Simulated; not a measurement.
# As2Li6, PBE: a self-consistent calculation at fixed positions

Program: an electronic-structure code (development build), plane waves with its own PAW datasets. The cell is a slab in vacuum. It was generated, and needn't be a real material.

## Input

Lengths are in Å, energies in eV and positions fractional. Keys for the starting density, mixing and convergence are left out.

```yaml
crystal:
  lattice:
    - [4.381161, 0.0, 0.0]
    - [0.055483, -7.806849, 0.0]
    - [0.0, 0.0, 17.85470125]
  atoms:
    - { symbol: As, position: [0.412812, 0.253058, 0.4318036] }
    - { symbol: As, position: [0.934209, 0.764994, 0.5006931] }
    - { symbol: Li, position: [0.424082, 0.281777, 0.56937679] }
    - { symbol: Li, position: [0.421082, 0.782691, 0.57047773] }
    - { symbol: Li, position: [0.412227, 0.602712, 0.43399111] }
    - { symbol: Li, position: [0.921257, 0.10296, 0.49976619] }
    - { symbol: Li, position: [0.402057, 0.909527, 0.42952227] }
    - { symbol: Li, position: [0.92813, 0.412469, 0.50365392] }
kpoints:
  mp_grid: { grid: [4, 3, 1], shift: [0.0, 0.5, 0.0] }
magnetization:
  spin_polarized: false
scf:
  occupations: { method: fermi_dirac }
hamiltonian:
  pseudopotentials: { kind: paw }
  xc: pbe
basis:
  ecutwfc: 420
efield:
  axis: 3
  dipole_correction: true
  amplitude: 0.249
```

## Result

- Free energy: -10942.4451 eV per cell, -1367.8056 eV per atom (its zero depends on the PAW datasets)
- Energy extrapolated to zero smearing: -10942.4159 eV per cell
- Valence electrons: 48
- k-points at the start of the run: 7
- Spin: not polarised

Electrons near each atom are the smooth valence density's integral over a sphere (radii in Å: As 1.40, Li 1.40). The spheres may overlap, only waves up to 11 Å⁻¹ are summed, and the values aren't ionic charges.

| Atom | Electrons |
|---|---|
| As 1 | 13.92 |
| As 2 | 14.04 |
| Li 3 | 2.56 |
| Li 4 | 2.61 |
| Li 5 | 2.57 |
| Li 6 | 2.68 |
| Li 7 | 2.60 |
| Li 8 | 2.65 |

Long-wave Fourier components of the smooth valence density, as its integral over the cell times exp(-iG·r), in electrons:

| h k l | d, Å | Re | Im |
|---|---|---|---|
| 0 0 1 | 17.855 | -44.9 | -6.13 |
| 0 0 2 | 8.927 | 36.5 | 10.7 |
| 0 1 0 | 7.807 | 1.05 | -0.08 |
| 0 1 1 | 7.153 | -5.85 | -0.97 |
| 0 1 -1 | 7.153 | 3.79 | -0.94 |
| 0 0 3 | 5.952 | -25.4 | -12.6 |
| 0 1 2 | 5.877 | 9.35 | 3.70 |
| 0 1 -2 | 5.877 | -7.40 | 3.68 |
| 0 1 3 | 4.733 | -10.8 | -7.21 |
| 0 1 -3 | 4.733 | 9.00 | -7.21 |
| 0 0 4 | 4.464 | 14.3 | 11.9 |
| 1 0 0 | 4.381 | -2.50 | -3.78 |
| 1 0 1 | 4.255 | -1.86 | 7.16 |
| 1 0 -1 | 4.255 | 3.79 | -1.53 |

This state isn't known to be the ground state.
